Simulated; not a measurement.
# Ca2Pb4, a composed functional: a self-consistent calculation at fixed positions

Program: an electronic-structure code (development build), plane waves with its own PAW datasets. The cell is a known structure type with other elements put in, at an estimated volume. It was generated, and needn't be a real material.

## Input

Lengths are in Å, energies in eV and positions fractional. Keys for the starting density, mixing and convergence are left out.

```yaml
crystal:
  lattice:
    - [-3.51563, 3.51563, 3.093818]
    - [3.51563, -3.51563, 3.093818]
    - [3.51563, 3.51563, -3.093818]
  atoms:
    - { symbol: Ca, position: [0.25, 0.25, 0.0] }
    - { symbol: Ca, position: [0.75, 0.75, 0.0] }
    - { symbol: Pb, position: [0.658, 0.158, 0.816] }
    - { symbol: Pb, position: [0.158, 0.342, 0.5] }
    - { symbol: Pb, position: [0.342, 0.842, 0.184] }
    - { symbol: Pb, position: [0.842, 0.658, 0.5] }
kpoints:
  mp_grid: { grid: [2, 2, 2], shift: [0, 0, 0] }
magnetization:
  spin_polarized: false
scf:
  occupations: { method: cold, width: 0.0216 }
hamiltonian:
  pseudopotentials: { kind: paw }
  xc:
    exchange: pbe
    correlation: pbe
    exx: { coeff: 0.341, omega: 0.319 }
basis:
  ecutwfc: 420
```

## Result

The hybrid ran on the mesh above. Its free energy and density were then corrected to a 4×4×4 mesh, by adding the change that a PBE run showed between the two meshes.

- Free energy: -51280.6295 eV per cell, -8546.7716 eV per atom (its zero depends on the PAW datasets)
- Valence electrons: 76
- k-points at the start of the run: 4
- Spin: not polarised

Electrons near each atom are the smooth valence density's integral over a sphere (radii in Å: Ca 1.40, Pb 1.40). The spheres may overlap, only waves up to 11 Å⁻¹ are summed, and the values aren't ionic charges.

| Atom | Electrons |
|---|---|
| Ca 1 | 8.69 |
| Ca 2 | 8.69 |
| Pb 3 | 12.11 |
| Pb 4 | 12.11 |
| Pb 5 | 12.11 |
| Pb 6 | 12.11 |

Long-wave Fourier components of the smooth valence density, as its integral over the cell times exp(-iG·r), in electrons:

| h k l | d, Å | Re | Im |
|---|---|---|---|
| 0 0 1 | 4.972 | 2.55 | 0.00 |
| 1 -1 0 | 4.972 | 2.55 | 0.00 |
| 1 -1 1 | 3.516 | -1.43 | 0.00 |
| 1 -1 -1 | 3.516 | -1.43 | 0.00 |
| 1 1 -1 | 3.094 | 19.5 | 0.00 |
| 0 1 1 | 2.803 | 21.2 | 0.00 |
| 0 1 -2 | 2.803 | -21.2 | 0.00 |
| 1 0 1 | 2.803 | -21.2 | 0.00 |
| 1 0 -2 | 2.803 | 21.2 | 0.00 |
| 1 -2 0 | 2.803 | -21.2 | 0.00 |
| 1 -2 1 | 2.803 | 21.2 | 0.00 |
| 2 -1 0 | 2.803 | 21.2 | 0.00 |
| 2 -1 -1 | 2.803 | -21.2 | 0.00 |
| 0 2 -1 | 2.627 | -17.5 | 0.00 |

This state isn't known to be the ground state.
